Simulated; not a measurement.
# SnSe4Mn2Hg, PBE: a self-consistent calculation at fixed positions

Program: an electronic-structure code (development build), plane waves with its own PAW datasets. The cell is a known structure type with other elements put in, at an estimated volume. It was generated, and needn't be a real material.

## Input

Lengths are in Å, energies in eV and positions fractional. Keys for the starting density, mixing and convergence are left out.

```yaml
crystal:
  lattice:
    - [0.0, 5.811571, 0.0]
    - [5.811571, 0.0, 0.0]
    - [2.905786, 2.905786, -5.692076]
  atoms:
    - { symbol: Sn, position: [0.5, 0.5, 0.0] }
    - { symbol: Se, position: [0.3973, 0.3973, 0.7236] }
    - { symbol: Se, position: [0.6027, 0.1209, 0.2764] }
    - { symbol: Se, position: [0.8791, 0.8791, 0.7236] }
    - { symbol: Se, position: [0.1209, 0.6027, 0.2764] }
    - { symbol: Mn, position: [0.75, 0.25, 0.5], spin: 4.5, spin_axis: [0.4139, 0.4139, -0.81078] }
    - { symbol: Mn, position: [0.25, 0.75, 0.5], spin: -4.5, spin_axis: [0.4139, 0.4139, -0.81078] }
    - { symbol: Hg, position: [0.0, 0.0, 0.0] }
kpoints:
  mp_grid: { grid: [4, 4, 3], shift: [0.5, 0.5, 0.0] }
magnetization:
  noncollinear: true
  spin_orbit: false
scf:
  occupations: { method: fermi_dirac }
hamiltonian:
  pseudopotentials: { kind: paw }
  xc: pbe
basis:
  ecutwfc: 420
```

## Result

- Free energy: -49512.6260 eV per cell, -6189.0782 eV per atom (its zero depends on the PAW datasets)
- Energy extrapolated to zero smearing: -49512.5665 eV per cell
- Valence electrons: 128
- k-points at the start of the run: 16
- Spin: spinor wavefunctions
- Total spin moment of the cell: about (0.0, 0.0, 0.0) μB

Electrons near each atom are the smooth valence density's integral over a sphere (radii in Å: Sn 1.40, Se 1.40, Mn 1.40, Hg 1.40). The spheres may overlap, only waves up to 11 Å⁻¹ are summed, and the values aren't ionic charges. The spin moments are the program's own, under a smooth weight round each atom that overlaps its neighbours', so an atom can show some of a neighbour's spin and they needn't add up to the total.

| Atom | Electrons | Spin moment (x, y, z), μB |
|---|---|---|
| Sn 1 | 12.41 | 0.00, 0.00, 0.00 |
| Se 2 | 15.23 | 0.00, 0.00, 0.00 |
| Se 3 | 15.23 | 0.00, 0.00, 0.00 |
| Se 4 | 15.23 | 0.00, 0.00, 0.00 |
| Se 5 | 15.23 | 0.00, 0.00, 0.00 |
| Mn 6 | 14.39 | 1.42, 1.42, -2.79 |
| Mn 7 | 14.39 | -1.42, -1.42, 2.79 |
| Hg 8 | 18.63 | 0.00, 0.00, 0.00 |

Long-wave Fourier components of the smooth valence density, as its integral over the cell times exp(-iG·r), in electrons:

| h k l | d, Å | Re | Im |
|---|---|---|---|
| 0 0 1 | 5.692 | -7.09 | 0.00 |
| 0 1 0 | 5.176 | 3.53 | 0.00 |
| 0 1 1 | 5.176 | 3.53 | 0.00 |
| 1 0 0 | 5.176 | 3.53 | 0.00 |
| 1 0 1 | 5.176 | 3.53 | 0.00 |
| 1 1 1 | 4.109 | 1.44 | 0.00 |
| 1 -1 0 | 4.109 | 1.44 | 0.00 |
| 1 1 0 | 3.332 | 44.3 | 45.7 |
| 1 -1 1 | 3.332 | 44.3 | 45.7 |
| 1 -1 -1 | 3.332 | 44.3 | -45.7 |
| 1 1 2 | 3.332 | 44.3 | -45.7 |
| 0 1 -1 | 3.177 | 6.81 | 0.00 |
| 1 0 -1 | 3.177 | 6.81 | 0.00 |
| 0 1 2 | 3.177 | 6.81 | 0.00 |

This state isn't known to be the ground state.
